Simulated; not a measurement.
# Cu2N8Mn3, a composed functional: a self-consistent calculation at fixed positions

Program: an electronic-structure code (development build), plane waves with its own PAW datasets. The cell is a known structure type with other elements put in, then strained and with its atoms displaced. It was generated, and needn't be a real material.

## Input

Lengths are in Å, energies in eV and positions fractional. Keys for the starting density, mixing and convergence are left out.

```yaml
crystal:
  lattice:
    - [4.985526, 2.870466, 0.013566]
    - [5.036329, -2.957872, 0.105188]
    - [1.113876, 0.067484, -4.923991]
  atoms:
    - { symbol: Cu, position: [0.26987, 0.272032, 0.549092] }
    - { symbol: Cu, position: [0.742802, 0.70006, 0.465495] }
    - { symbol: "N", position: [0.314054, 0.904667, 0.592566] }
    - { symbol: "N", position: [0.078078, 0.668803, 0.400275] }
    - { symbol: "N", position: [0.70949, 0.102163, 0.303072] }
    - { symbol: "N", position: [0.937331, 0.320514, 0.596734] }
    - { symbol: "N", position: [0.1082, 0.131759, 0.102752] }
    - { symbol: "N", position: [0.929504, 0.897451, 0.856099] }
    - { symbol: "N", position: [0.367919, 0.434531, 0.842874] }
    - { symbol: "N", position: [0.616475, 0.623835, 0.064831] }
    - { symbol: Mn, position: [0.260648, 0.758671, 0.018339] }
    - { symbol: Mn, position: [0.737761, 0.233853, 0.993091] }
    - { symbol: Mn, position: [0.969972, 0.028595, 0.485841] }
kpoints:
  mp_grid: { grid: [4, 4, 4], shift: [0.0, 0.0, 0.0] }
magnetization:
  spin_polarized: false
scf:
  occupations: { method: fermi_dirac, width: 0.0405 }
  lower_state_search: "off"
hamiltonian:
  pseudopotentials: { kind: paw }
  xc:
    exchange: { pbe: { weight: 1.0, kappa: 1.201, mu: 0.2363 } }
    correlation: pbe
basis:
  ecutwfc: 420
```

## Result

- Free energy: -28072.5220 eV per cell, -2159.4248 eV per atom (its zero depends on the PAW datasets)
- Energy extrapolated to zero smearing: -28072.4965 eV per cell
- Valence electrons: 123
- k-points at the start of the run: 36
- Spin: not polarised

Electrons near each atom are the smooth valence density's integral over a sphere (radii in Å: Cu 1.40, N 1.02, Mn 1.40). The spheres may overlap, only waves up to 11 Å⁻¹ are summed, and the values aren't ionic charges.

| Atom | Electrons |
|---|---|
| Cu 1 | 19.02 |
| Cu 2 | 18.84 |
| N 3 | 4.67 |
| N 4 | 4.77 |
| N 5 | 5.10 |
| N 6 | 4.93 |
| N 7 | 4.60 |
| N 8 | 4.76 |
| N 9 | 4.52 |
| N 10 | 4.56 |
| Mn 11 | 15.38 |
| Mn 12 | 15.84 |
| Mn 13 | 16.42 |

Long-wave Fourier components of the smooth valence density, as its integral over the cell times exp(-iG·r), in electrons:

| h k l | d, Å | Re | Im |
|---|---|---|---|
| 0 1 0 | 5.061 | 9.41 | -2.44 |
| 1 0 0 | 4.956 | 14.0 | 1.12 |
| 0 0 1 | 4.935 | -19.4 | 0.34 |
| 1 1 0 | 4.899 | 11.8 | -1.68 |
| 1 1 1 | 3.911 | 39.5 | -0.51 |
| 1 0 1 | 3.755 | -3.33 | -2.04 |
| 0 1 1 | 3.686 | 5.00 | -0.55 |
| 0 1 -1 | 3.398 | -12.3 | 4.49 |
| 1 0 -1 | 3.286 | -23.2 | 0.61 |
| 1 1 -1 | 3.162 | 40.6 | 3.56 |
| 1 -1 0 | 2.913 | 19.2 | 2.49 |
| 1 2 0 | 2.878 | 27.9 | -0.17 |
| 2 1 0 | 2.821 | 14.1 | 3.16 |
| 1 2 1 | 2.693 | -21.0 | 0.00 |

This state isn't known to be the ground state.
